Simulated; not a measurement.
# BaSnAg2Se4, a composed functional: a self-consistent calculation at fixed positions

Program: an electronic-structure code (development build), plane waves with its own PAW datasets. The cell is strained, with displaced atoms. It was generated, and needn't be a real material.

## Input

Lengths are in Å, energies in eV and positions fractional. Keys for the starting density, mixing and convergence are left out.

```yaml
crystal:
  lattice:
    - [-3.476326, 3.66651, 4.138307]
    - [3.301077, -3.726511, 4.042716]
    - [3.487543, 3.737154, -4.192277]
  atoms:
    - { symbol: Ba, position: [0.996581, 0.999442, 0.994024] }
    - { symbol: Sn, position: [0.494881, 0.505622, 0.003412] }
    - { symbol: Ag, position: [0.69473, 0.194534, 0.504408] }
    - { symbol: Ag, position: [0.311962, 0.803902, 0.50084] }
    - { symbol: Se, position: [0.516303, 0.534129, 0.398991] }
    - { symbol: Se, position: [0.133314, 0.123153, 0.597729] }
    - { symbol: Se, position: [0.474349, 0.880143, 0.0116] }
    - { symbol: Se, position: [0.877281, 0.470837, 0.9932] }
kpoints:
  mp_grid: { grid: [4, 4, 4], shift: [0.0, 0.0, 0.0] }
magnetization:
  spin_polarized: false
scf:
  occupations: { method: fermi_dirac }
  lower_state_search: "off"
hamiltonian:
  pseudopotentials: { kind: paw }
  xc: { exchange: { b88: 0.65, rpbe: 0.35 }, correlation: lyp }
basis:
  ecutwfc: 420
```

## Result

- Free energy: -49122.4655 eV per cell, -6140.3082 eV per atom (its zero depends on the PAW datasets)
- Energy extrapolated to zero smearing: -49122.4628 eV per cell
- Valence electrons: 126
- k-points at the start of the run: 36
- Spin: not polarised

Electrons near each atom are the smooth valence density's integral over a sphere (radii in Å: Ba 1.40, Sn 1.40, Ag 1.40, Se 1.40). The spheres may overlap, only waves up to 11 Å⁻¹ are summed, and the values aren't ionic charges.

| Atom | Electrons |
|---|---|
| Ba 1 | 7.36 |
| Sn 2 | 12.49 |
| Ag 3 | 18.13 |
| Ag 4 | 18.16 |
| Se 5 | 15.25 |
| Se 6 | 15.23 |
| Se 7 | 15.24 |
| Se 8 | 15.17 |

Long-wave Fourier components of the smooth valence density, as its integral over the cell times exp(-iG·r), in electrons:

| h k l | d, Å | Re | Im |
|---|---|---|---|
| 0 1 -1 | 5.527 | -25.2 | -0.27 |
| 1 0 0 | 5.448 | -24.9 | -1.43 |
| 1 0 -1 | 5.335 | 1.20 | -1.00 |
| 0 1 0 | 5.112 | -0.76 | 0.68 |
| 0 0 1 | 5.008 | -9.80 | -0.09 |
| 1 -1 0 | 4.995 | -10.4 | 2.40 |
| 1 1 -1 | 4.087 | -36.5 | 0.48 |
| 1 -1 1 | 3.701 | 4.62 | -0.82 |
| 1 -1 -1 | 3.392 | -0.06 | -0.10 |
| 1 1 -2 | 3.233 | 29.7 | -34.1 |
| 2 0 -1 | 3.198 | 29.8 | 34.5 |
| 0 2 -1 | 3.129 | 30.4 | 33.7 |
| 1 1 0 | 3.103 | 28.4 | -32.9 |
| 0 1 -2 | 3.058 | 9.34 | 23.6 |

This state isn't known to be the ground state.
